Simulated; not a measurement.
# BiSnCu2S4, PBEsol +U: a self-consistent calculation at fixed positions

Program: an electronic-structure code (development build), plane waves with its own PAW datasets. The cell is disordered. It was generated, and needn't be a real material.

## Input

Lengths are in Å, energies in eV and positions fractional. Keys for the starting density, mixing and convergence are left out.

```yaml
crystal:
  lattice:
    - [6.147919, -0.905609, -1.448091]
    - [-1.165161, 5.751051, 0.134655]
    - [-0.483855, 0.561064, 5.91106]
  atoms:
    - { symbol: Bi, position: [0.374738, 0.843468, 0.75992] }
    - { symbol: Sn, position: [0.817444, 0.637798, 0.753214] }
    - { symbol: Cu, position: [0.179469, 0.069193, 0.062554] }
    - { symbol: Cu, position: [0.821987, 0.161445, 0.603225] }
    - { symbol: S, position: [0.402191, 0.718734, 0.309225] }
    - { symbol: S, position: [0.557726, 0.477194, 0.091145] }
    - { symbol: S, position: [0.777196, 0.951604, 0.184517] }
    - { symbol: S, position: [0.985359, 0.607363, 0.356384] }
kpoints:
  mp_grid: { grid: [3, 3, 3], shift: [0.5, 0.0, 0.5] }
magnetization:
  spin_polarized: true
scf:
  occupations: { method: fermi_dirac, width: 0.0221 }
hamiltonian:
  pseudopotentials: { kind: paw }
  xc: pbesol
  hubbard:
    projectors: all-electron-ortho-atomic
    sites: [{ species: Cu, l: d, u_eff: 2.38 }]
basis:
  ecutwfc: 420
```

## Result

- Free energy: -34903.4536 eV per cell, -4362.9317 eV per atom (its zero depends on the PAW datasets)
- Energy extrapolated to zero smearing: -34903.4492 eV per cell
- Valence electrons: 91
- k-points at the start of the run: 14
- Spin: collinear, with every site's spin moment under 0.01 μB

Electrons near each atom are the smooth valence density's integral over a sphere (radii in Å: Bi 1.40, Sn 1.40, Cu 1.40, S 1.32). The spheres may overlap, only waves up to 11 Å⁻¹ are summed, and the values aren't ionic charges.

| Atom | Electrons |
|---|---|
| Bi 1 | 12.65 |
| Sn 2 | 12.00 |
| Cu 3 | 18.05 |
| Cu 4 | 18.04 |
| S 5 | 5.02 |
| S 6 | 5.06 |
| S 7 | 5.04 |
| S 8 | 5.05 |

Long-wave Fourier components of the smooth valence density, as its integral over the cell times exp(-iG·r), in electrons:

| h k l | d, Å | Re | Im |
|---|---|---|---|
| 1 0 0 | 5.749 | 8.58 | 6.04 |
| 0 0 1 | 5.648 | 4.46 | 12.5 |
| 0 1 0 | 5.527 | 19.4 | 4.80 |
| 1 -1 0 | 4.805 | -1.47 | -1.37 |
| 1 0 -1 | 4.788 | 10.2 | -22.5 |
| 1 -1 -1 | 4.269 | 25.9 | -4.94 |
| 0 1 1 | 4.006 | 3.09 | 2.89 |
| 0 1 -1 | 3.897 | 11.6 | 2.21 |
| 1 0 1 | 3.545 | -16.7 | -21.6 |
| 1 1 0 | 3.478 | 11.0 | -23.1 |
| 1 -1 1 | 3.254 | 18.3 | -32.7 |
| 1 1 -1 | 3.197 | -14.4 | -16.5 |
| 2 -1 -1 | 3.043 | 16.0 | -16.9 |
| 2 -1 0 | 2.956 | -6.66 | -11.0 |

This state isn't known to be the ground state.
